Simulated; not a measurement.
# Cl2OTl4, PBE: a self-consistent calculation at fixed positions

Program: an electronic-structure code (development build), plane waves with its own PAW datasets. The cell is a known structure type with other elements put in, then strained and with its atoms displaced. It was generated, and needn't be a real material.

## Input

Lengths are in Å, energies in eV and positions fractional. Keys for the starting density, mixing and convergence are left out.

```yaml
crystal:
  lattice:
    - [-0.006121, 4.874776, -0.08194]
    - [4.875454, -0.006121, 0.020107]
    - [2.40281, 2.564145, -7.782278]
  atoms:
    - { symbol: Cl, position: [0.42109, 0.413251, 0.264261] }
    - { symbol: Cl, position: [0.672102, 0.68269, 0.716371] }
    - { symbol: O, position: [0.970552, 0.007557, 0.98178] }
    - { symbol: Tl, position: [0.09283, 0.176424, 0.691167] }
    - { symbol: Tl, position: [0.845567, 0.832239, 0.344901] }
    - { symbol: Tl, position: [0.460214, 0.993816, 0.990246] }
    - { symbol: Tl, position: [0.028581, 0.472502, 0.968085] }
kpoints:
  mp_grid: { grid: [4, 4, 3], shift: [0.0, 0.5, 0.5] }
magnetization:
  spin_polarized: false
scf:
  occupations: { method: gaussian, width: 0.091 }
  lower_state_search: "off"
hamiltonian:
  pseudopotentials: { kind: paw }
  xc: pbe
basis:
  ecutwfc: 420
```

## Result

- Free energy: -48503.9469 eV per cell, -6929.1353 eV per atom (its zero depends on the PAW datasets)
- Energy extrapolated to zero smearing: -48503.9418 eV per cell
- Valence electrons: 72
- k-points at the start of the run: 24
- Spin: not polarised

Electrons near each atom are the smooth valence density's integral over a sphere (radii in Å: Cl 1.28, O 0.95, Tl 1.40). The spheres may overlap, only waves up to 11 Å⁻¹ are summed, and the values aren't ionic charges.

| Atom | Electrons |
|---|---|
| Cl 1 | 6.15 |
| Cl 2 | 6.19 |
| O 3 | 5.61 |
| Tl 4 | 11.26 |
| Tl 5 | 11.13 |
| Tl 6 | 11.26 |
| Tl 7 | 11.31 |

Long-wave Fourier components of the smooth valence density, as its integral over the cell times exp(-iG·r), in electrons:

| h k l | d, Å | Re | Im |
|---|---|---|---|
| 0 0 1 | 7.748 | 16.2 | 4.77 |
| 1 0 1 | 4.694 | 5.08 | 0.84 |
| 0 1 0 | 4.662 | 7.90 | 0.26 |
| 0 1 1 | 4.640 | 10.2 | -1.99 |
| 1 0 0 | 4.604 | 11.8 | 1.57 |
| 0 0 2 | 3.874 | 3.26 | 6.68 |
| 1 0 2 | 3.605 | -3.36 | -0.03 |
| 0 1 -1 | 3.560 | -4.37 | -4.60 |
| 0 1 2 | 3.531 | -2.15 | 0.46 |
| 1 0 -1 | 3.487 | -3.54 | -11.1 |
| 1 -1 0 | 3.450 | 12.8 | 5.57 |
| 1 1 1 | 3.442 | 12.3 | -6.37 |
| 1 -1 1 | 3.187 | -22.0 | -0.59 |
| 1 1 2 | 3.167 | -19.9 | -2.58 |

This state isn't known to be the ground state.
